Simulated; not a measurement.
# SrMg2Sn2, a composed functional: a self-consistent calculation at fixed positions

Program: an electronic-structure code (development build), plane waves with its own PAW datasets. The cell is a known structure type with other elements put in, then strained and with its atoms displaced. It was generated, and needn't be a real material.

## Input

Lengths are in Å, energies in eV and positions fractional. Keys for the starting density, mixing and convergence are left out.

```yaml
crystal:
  lattice:
    - [2.131643, 3.730236, 0.130141]
    - [-2.304889, 3.83026, 0.048412]
    - [0.135759, 0.171236, 7.188806]
  atoms:
    - { symbol: Sr, position: [0.008034, 0.050646, 0.014413] }
    - { symbol: Mg, position: [0.340544, 0.304739, 0.640008] }
    - { symbol: Mg, position: [0.705819, 0.640223, 0.372708] }
    - { symbol: Sn, position: [0.344121, 0.324639, 0.235821] }
    - { symbol: Sn, position: [0.64234, 0.697815, 0.767435] }
kpoints:
  mp_grid: { grid: [3, 3, 2], shift: [0, 0, 0] }
magnetization:
  spin_polarized: false
scf:
  occupations: { method: gaussian, width: 0.0587 }
hamiltonian:
  pseudopotentials: { kind: paw }
  xc:
    exchange: pbe
    correlation: pbe
    exx: [{ coeff: 0.207, omega: 0.717 }, { coeff: 0.133 }]
basis:
  ecutwfc: 420
```

## Result

The hybrid ran on the mesh above. Its free energy and density were then corrected to a 5×5×3 mesh, by adding the change that a PBE run showed between the two meshes.

- Free energy: -19447.9175 eV per cell, -3889.5835 eV per atom (its zero depends on the PAW datasets)
- Valence electrons: 58
- k-points at the start of the run: 10
- Spin: not polarised

Electrons near each atom are the smooth valence density's integral over a sphere (radii in Å: Sr 1.40, Mg 1.40, Sn 1.40). The spheres may overlap, only waves up to 11 Å⁻¹ are summed, and the values aren't ionic charges.

| Atom | Electrons |
|---|---|
| Sr 1 | 8.27 |
| Mg 2 | 9.12 |
| Mg 3 | 9.14 |
| Sn 4 | 12.54 |
| Sn 5 | 12.51 |

Long-wave Fourier components of the smooth valence density, as its integral over the cell times exp(-iG·r), in electrons:

| h k l | d, Å | Re | Im |
|---|---|---|---|
| 0 0 1 | 7.179 | -1.35 | -0.31 |
| 0 1 0 | 3.901 | -9.63 | -2.72 |
| 1 1 0 | 3.774 | -13.7 | -2.12 |
| 1 0 0 | 3.745 | -12.0 | 0.14 |
| 0 0 2 | 3.589 | -14.6 | -0.51 |
| 0 1 -1 | 3.441 | 16.6 | -3.23 |
| 0 1 1 | 3.415 | 2.04 | 1.24 |
| 1 1 1 | 3.410 | 16.2 | -2.88 |
| 1 0 1 | 3.401 | 3.65 | -3.89 |
| 1 1 -1 | 3.275 | 3.56 | -0.12 |
| 1 0 -1 | 3.245 | 12.0 | 1.53 |
| 1 0 2 | 2.669 | -1.25 | 1.82 |
| 1 1 2 | 2.667 | 24.8 | -3.09 |
| 0 1 -2 | 2.654 | 23.9 | 2.20 |

This state isn't known to be the ground state.
